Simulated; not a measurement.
# Tl3Y3Au3, PBE: a self-consistent calculation at fixed positions

Program: an electronic-structure code (development build), plane waves with its own PAW datasets. The cell is a known structure type with other elements put in, then strained and with its atoms displaced. It was generated, and needn't be a real material.

## Input

Lengths are in Å, energies in eV and positions fractional. Keys for the starting density, mixing and convergence are left out.

```yaml
crystal:
  lattice:
    - [3.736936, 6.409264, 0.033807]
    - [-3.913082, 6.510961, 0.076115]
    - [-0.025923, 0.038885, 4.751926]
  atoms:
    - { symbol: Tl, position: [0.356496, 0.321018, 0.4564] }
    - { symbol: Tl, position: [0.667365, 0.659127, 0.448624] }
    - { symbol: "Y", position: [0.525319, 0.430767, 0.974957] }
    - { symbol: "Y", position: [0.393095, 0.01431, 0.095568] }
    - { symbol: "Y", position: [0.0121, 0.555734, 0.994077] }
    - { symbol: Tl, position: [0.008104, 0.006328, 0.015491] }
    - { symbol: Au, position: [0.275808, 0.778516, 0.470152] }
    - { symbol: Au, position: [0.788971, 0.94748, 0.450451] }
    - { symbol: Au, position: [0.970539, 0.281932, 0.510204] }
kpoints:
  mp_grid: { grid: [3, 3, 4], shift: [0.5, 0.0, 0.0] }
magnetization:
  spin_polarized: false
scf:
  occupations: { method: cold, width: 0.2142 }
  lower_state_search: "off"
hamiltonian:
  pseudopotentials: { kind: paw }
  xc: pbe
basis:
  ecutwfc: 420
```

## Result

- Free energy: -85328.2573 eV per cell, -9480.9175 eV per atom (its zero depends on the PAW datasets)
- Energy extrapolated to zero smearing: -85328.2521 eV per cell
- Valence electrons: 129
- k-points at the start of the run: 19
- Spin: not polarised

Electrons near each atom are the smooth valence density's integral over a sphere (radii in Å: Tl 1.40, Y 1.40, Au 1.40). The spheres may overlap, only waves up to 11 Å⁻¹ are summed, and the values aren't ionic charges.

| Atom | Electrons |
|---|---|
| Tl 1 | 11.50 |
| Tl 2 | 11.56 |
| Y 3 | 8.78 |
| Y 4 | 8.87 |
| Y 5 | 8.73 |
| Tl 6 | 11.37 |
| Au 7 | 17.85 |
| Au 8 | 17.77 |
| Au 9 | 17.78 |

Long-wave Fourier components of the smooth valence density, as its integral over the cell times exp(-iG·r), in electrons:

| h k l | d, Å | Re | Im |
|---|---|---|---|
| 0 1 0 | 6.659 | 8.39 | 2.93 |
| 1 0 0 | 6.505 | 9.79 | -1.69 |
| 1 1 0 | 6.458 | 8.27 | -5.41 |
| 0 0 1 | 4.751 | -32.9 | -16.4 |
| 0 1 1 | 3.901 | 2.71 | -13.0 |
| 1 1 1 | 3.857 | 1.55 | 9.18 |
| 1 0 -1 | 3.838 | -0.51 | -10.3 |
| 0 1 -1 | 3.836 | -7.41 | 3.11 |
| 1 0 1 | 3.835 | -1.63 | -1.42 |
| 1 -1 0 | 3.824 | 8.44 | 12.1 |
| 1 1 -1 | 3.797 | -1.35 | 2.47 |
| 1 2 0 | 3.795 | 7.33 | 15.6 |
| 2 1 0 | 3.709 | -2.84 | -17.7 |
| 0 2 0 | 3.330 | -0.17 | 15.5 |

This state isn't known to be the ground state.
